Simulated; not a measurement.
# Bi4Sb4O16, revPBE: a self-consistent calculation at fixed positions

Program: an electronic-structure code (development build), plane waves with its own PAW datasets. The cell is strained, with displaced atoms. It was generated, and needn't be a real material.

## Input

Lengths are in Å, energies in eV and positions fractional. Keys for the starting density, mixing and convergence are left out.

```yaml
crystal:
  lattice:
    - [1.466295, 2.414829, 5.675982]
    - [5.329301, -0.028878, -0.067408]
    - [-1.517976, 7.259284, -5.66807]
  atoms:
    - { symbol: Bi, position: [0.135504, 0.745771, 0.631431] }
    - { symbol: Bi, position: [0.626927, 0.749421, 0.130202] }
    - { symbol: Bi, position: [0.370446, 0.24759, 0.871516] }
    - { symbol: Bi, position: [0.869287, 0.238123, 0.368203] }
    - { symbol: Sb, position: [0.001767, 0.997014, 0.007467] }
    - { symbol: Sb, position: [0.508209, 0.998424, 0.499197] }
    - { symbol: Sb, position: [0.255623, 0.505445, 0.246437] }
    - { symbol: Sb, position: [0.743688, 0.502122, 0.750026] }
    - { symbol: O, position: [0.153798, 0.956616, 0.845336] }
    - { symbol: O, position: [0.652395, 0.964752, 0.344463] }
    - { symbol: O, position: [0.429817, 0.533236, 0.747512] }
    - { symbol: O, position: [0.933515, 0.537338, 0.244028] }
    - { symbol: O, position: [0.339066, 0.031427, 0.649944] }
    - { symbol: O, position: [0.845199, 0.031282, 0.158907] }
    - { symbol: O, position: [0.059417, 0.468524, 0.754295] }
    - { symbol: O, position: [0.563652, 0.457275, 0.249566] }
    - { symbol: O, position: [0.232996, 0.172751, 0.116027] }
    - { symbol: O, position: [0.74169, 0.170906, 0.613422] }
    - { symbol: O, position: [0.307134, 0.316287, 0.425915] }
    - { symbol: O, position: [0.795949, 0.324736, 0.931098] }
    - { symbol: O, position: [0.261633, 0.827633, 0.384853] }
    - { symbol: O, position: [0.764979, 0.815897, 0.889152] }
    - { symbol: O, position: [0.187344, 0.692846, 0.073169] }
    - { symbol: O, position: [0.69485, 0.683116, 0.570361] }
kpoints:
  mp_grid: { grid: [3, 4, 2], shift: [0.0, 0.0, 0.0] }
magnetization:
  spin_polarized: false
scf:
  occupations: { method: fermi_dirac }
  lower_state_search: "off"
hamiltonian:
  pseudopotentials: { kind: paw }
  xc: revpbe
basis:
  ecutwfc: 420
```

## Result

- Free energy: -84680.6428 eV per cell, -3528.3601 eV per atom (its zero depends on the PAW datasets)
- Energy extrapolated to zero smearing: -84680.6428 eV per cell
- Valence electrons: 216
- k-points at the start of the run: 14
- Spin: not polarised

Electrons near each atom are the smooth valence density's integral over a sphere (radii in Å: Bi 1.40, Sb 1.40, O 0.95). The spheres may overlap, only waves up to 11 Å⁻¹ are summed, and the values aren't ionic charges.

| Atom | Electrons |
|---|---|
| Bi 1 | 12.95 |
| Bi 2 | 12.89 |
| Bi 3 | 12.81 |
| Bi 4 | 12.89 |
| Sb 5 | 14.43 |
| Sb 6 | 14.43 |
| Sb 7 | 14.08 |
| Sb 8 | 14.03 |
| O 9 | 5.82 |
| O 10 | 5.89 |
| O 11 | 5.85 |
| O 12 | 5.79 |
| O 13 | 5.82 |
| O 14 | 5.88 |
| O 15 | 5.81 |
| O 16 | 5.85 |
| O 17 | 5.85 |
| O 18 | 5.83 |
| O 19 | 5.79 |
| O 20 | 5.77 |
| O 21 | 5.82 |
| O 22 | 5.83 |
| O 23 | 5.90 |
| O 24 | 5.82 |

Long-wave Fourier components of the smooth valence density, as the integral over the cell of the density times exp(-iG·r), in electrons:

| h k l | d, Å | Re | Im |
|---|---|---|---|
| 0 0 1 | 8.899 | 0.69 | -1.47 |
| 1 0 0 | 5.975 | -0.86 | 0.20 |
| 1 0 -1 | 5.692 | 16.5 | -0.19 |
| 0 1 0 | 5.174 | 1.80 | 1.79 |
| 0 1 -1 | 4.689 | -0.75 | 2.58 |
| 1 0 1 | 4.454 | 18.0 | -0.76 |
| 0 0 2 | 4.449 | -15.5 | -1.77 |
| 1 1 -1 | 4.389 | 0.58 | 0.51 |
| 1 1 0 | 4.320 | 2.04 | 0.89 |
| 0 1 1 | 4.284 | -1.85 | -1.39 |
| 1 0 -2 | 4.118 | 0.77 | 2.23 |
| 1 1 -2 | 3.639 | -0.94 | 0.87 |
| 1 -1 0 | 3.600 | 0.37 | -0.71 |
| 0 1 -2 | 3.561 | 18.2 | -0.21 |

This state isn't known to be the ground state.
